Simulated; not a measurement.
# SbMn2Na3O6, PBE +U: a self-consistent calculation at fixed positions

Program: an electronic-structure code (development build), plane waves with its own PAW datasets. The cell matches entry 7700060 of the Crystallography Open Database, at 1.014 times its volume per atom.

## Input

Lengths are in Å, energies in eV and positions fractional. Keys for the starting density, mixing and convergence are left out.

```yaml
crystal:
  lattice:
    - [2.75794788, 4.7645219, 0.0]
    - [2.75794788, -4.7645219, 0.0]
    - [1.86671437, 0.0, -5.42583097]
  atoms:
    - { symbol: Sb, position: [0.0, 0.0, 0.0] }
    - { symbol: Mn, position: [0.6664, 0.3336, 0.0], spin: 4.5 }
    - { symbol: Mn, position: [0.3336, 0.6664, 0.0], spin: -4.5 }
    - { symbol: Na, position: [0.5, 0.5, 0.5] }
    - { symbol: Na, position: [0.8328, 0.1672, 0.5] }
    - { symbol: Na, position: [0.1672, 0.8328, 0.5] }
    - { symbol: O, position: [0.6316, 0.943, 0.2094] }
    - { symbol: O, position: [0.057, 0.3684, 0.7906] }
    - { symbol: O, position: [0.3684, 0.057, 0.7906] }
    - { symbol: O, position: [0.943, 0.6316, 0.2094] }
    - { symbol: O, position: [0.7579, 0.7579, 0.8039] }
    - { symbol: O, position: [0.2421, 0.2421, 0.1961] }
kpoints:
  mp_grid: { grid: [4, 4, 4], shift: [0.5, 0.5, 0.5] }
magnetization:
  spin_polarized: true
scf:
  occupations: { method: methfessel_paxton, width: 0.0664 }
hamiltonian:
  pseudopotentials: { kind: paw }
  xc: pbe
  hubbard:
    projectors: all-electron-ortho-atomic
    sites: [{ species: Mn, l: d, u_eff: 5.61 }]
basis:
  ecutwfc: 420
```

## Result

- Free energy: -22147.7750 eV per cell, -1845.6479 eV per atom (its zero depends on the PAW datasets)
- Energy extrapolated to zero smearing: -22147.7750 eV per cell
- Valence electrons: 108
- k-points at the start of the run: 20
- Spin: collinear
- Total spin moment of the cell: about 0.0 μB

Electrons near each atom are the smooth valence density's integral over a sphere (radii in Å: Sb 1.40, Mn 1.40, Na 1.40, O 0.95). The spheres may overlap, only waves up to 11 Å⁻¹ are summed, and the values aren't ionic charges. The spin moments are the program's own, from other spheres that don't overlap.

| Atom | Electrons | Spin moment, μB |
|---|---|---|
| Sb 1 | 13.85 | 0.00 |
| Mn 2 | 14.14 | 4.25 |
| Mn 3 | 14.14 | -4.25 |
| Na 4 | 8.43 | 0.00 |
| Na 5 | 8.47 | 0.00 |
| Na 6 | 8.47 | 0.00 |
| O 7 | 5.72 | 0.00 |
| O 8 | 5.72 | 0.00 |
| O 9 | 5.72 | 0.00 |
| O 10 | 5.72 | 0.00 |
| O 11 | 5.73 | 0.00 |
| O 12 | 5.73 | 0.00 |

Long-wave Fourier components of the smooth valence density, as its integral over the cell times exp(-iG·r), in electrons:

| h k l | d, Å | Re | Im |
|---|---|---|---|
| 0 0 1 | 5.426 | 23.7 | 0.00 |
| 1 -1 0 | 4.764 | 1.67 | 0.00 |
| 0 1 0 | 4.575 | 2.22 | 0.00 |
| 1 0 0 | 4.575 | 2.22 | 0.00 |
| 0 1 1 | 4.126 | 0.79 | 0.00 |
| 1 0 1 | 4.126 | 0.79 | 0.00 |
| 1 -1 1 | 3.580 | 0.12 | 0.00 |
| 1 -1 -1 | 3.580 | 0.12 | 0.00 |
| 0 1 -1 | 3.090 | -1.90 | 0.00 |
| 1 0 -1 | 3.090 | -1.90 | 0.00 |
| 1 1 1 | 2.721 | 8.28 | 0.00 |
| 0 0 2 | 2.713 | 25.2 | 0.00 |
| 1 -2 0 | 2.713 | 4.82 | 0.00 |
| 2 -1 0 | 2.713 | 4.82 | 0.00 |

This state isn't known to be the ground state.
